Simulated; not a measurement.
# Nb2Cu4Se8K2, LDA: a self-consistent calculation at fixed positions

Program: an electronic-structure code (development build), plane waves with its own PAW datasets. The cell is strained, with displaced atoms. It was generated, and needn't be a real material.

## Input

Lengths are in Å, energies in eV and positions fractional. Keys for the starting density, mixing and convergence are left out.

```yaml
crystal:
  lattice:
    - [-7.654743, -0.030062, -0.003789]
    - [0.002807, -0.023785, 5.615599]
    - [0.038349, 9.414424, 2.768338]
  atoms:
    - { symbol: Nb, position: [0.74891, 0.39088, 0.221366] }
    - { symbol: Nb, position: [0.256863, 0.612446, 0.778424] }
    - { symbol: Cu, position: [0.000231, 0.492606, 0.9982] }
    - { symbol: Cu, position: [0.492852, 0.48119, 0.000508] }
    - { symbol: Se, position: [0.748408, 0.744987, 0.00067] }
    - { symbol: Se, position: [0.246855, 0.756611, 0.9848] }
    - { symbol: K, position: [0.750512, 0.922641, 0.632832] }
    - { symbol: K, position: [0.247636, 0.567243, 0.36598] }
    - { symbol: Se, position: [0.753673, 0.533076, 0.431626] }
    - { symbol: Se, position: [0.248526, 0.966455, 0.573833] }
    - { symbol: Cu, position: [0.757214, 0.894307, 0.214968] }
    - { symbol: Cu, position: [0.251396, 0.097733, 0.786393] }
    - { symbol: Se, position: [0.007769, 0.150323, 0.215555] }
    - { symbol: Se, position: [0.9939, 0.349529, 0.779794] }
    - { symbol: Se, position: [0.493397, 0.153049, 0.215521] }
    - { symbol: Se, position: [0.509407, 0.360608, 0.783364] }
kpoints:
  mp_grid: { grid: [3, 4, 2], shift: [0.5, 0.5, 0.5] }
magnetization:
  spin_polarized: false
scf:
  occupations: { method: fermi_dirac }
  lower_state_search: "off"
hamiltonian:
  pseudopotentials: { kind: paw }
  xc: lda
basis:
  ecutwfc: 420
```

## Result

- Free energy: -81177.4244 eV per cell, -5073.5890 eV per atom (its zero depends on the PAW datasets)
- Energy extrapolated to zero smearing: -81177.4240 eV per cell
- Valence electrons: 248
- k-points at the start of the run: 12
- Spin: not polarised

Electrons near each atom are the smooth valence density's integral over a sphere (radii in Å: Nb 1.40, Cu 1.40, Se 1.40, K 1.40). The spheres may overlap, only waves up to 11 Å⁻¹ are summed, and the values aren't ionic charges.

| Atom | Electrons |
|---|---|
| Nb 1 | 11.56 |
| Nb 2 | 11.59 |
| Cu 3 | 18.72 |
| Cu 4 | 18.78 |
| Se 5 | 15.14 |
| Se 6 | 15.27 |
| K 7 | 7.80 |
| K 8 | 7.79 |
| Se 9 | 15.09 |
| Se 10 | 15.12 |
| Cu 11 | 18.67 |
| Cu 12 | 18.82 |
| Se 13 | 15.14 |
| Se 14 | 15.07 |
| Se 15 | 15.16 |
| Se 16 | 15.15 |

Long-wave Fourier components of the smooth valence density, as its integral over the cell times exp(-iG·r), in electrons:

| h k l | d, Å | Re | Im |
|---|---|---|---|
| 0 0 1 | 9.426 | 53.7 | 2.07 |
| 1 0 0 | 7.655 | 0.91 | -0.73 |
| 1 0 -1 | 5.965 | -56.2 | -0.04 |
| 1 0 1 | 5.919 | 54.9 | -2.20 |
| 0 1 0 | 5.394 | -23.5 | -6.94 |
| 0 1 1 | 5.369 | -25.7 | -4.39 |
| 0 0 2 | 4.713 | -21.8 | 1.47 |
| 1 1 0 | 4.412 | -6.88 | -15.2 |
| 1 -1 0 | 4.407 | 9.64 | -17.8 |
| 1 -1 -1 | 4.402 | -8.40 | 15.4 |
| 1 1 1 | 4.389 | 12.6 | 18.4 |
| 0 1 -1 | 4.205 | -34.2 | 16.3 |
| 0 1 2 | 4.170 | -41.0 | 19.6 |
| 1 0 -2 | 4.027 | -14.2 | 0.34 |

This state isn't known to be the ground state.
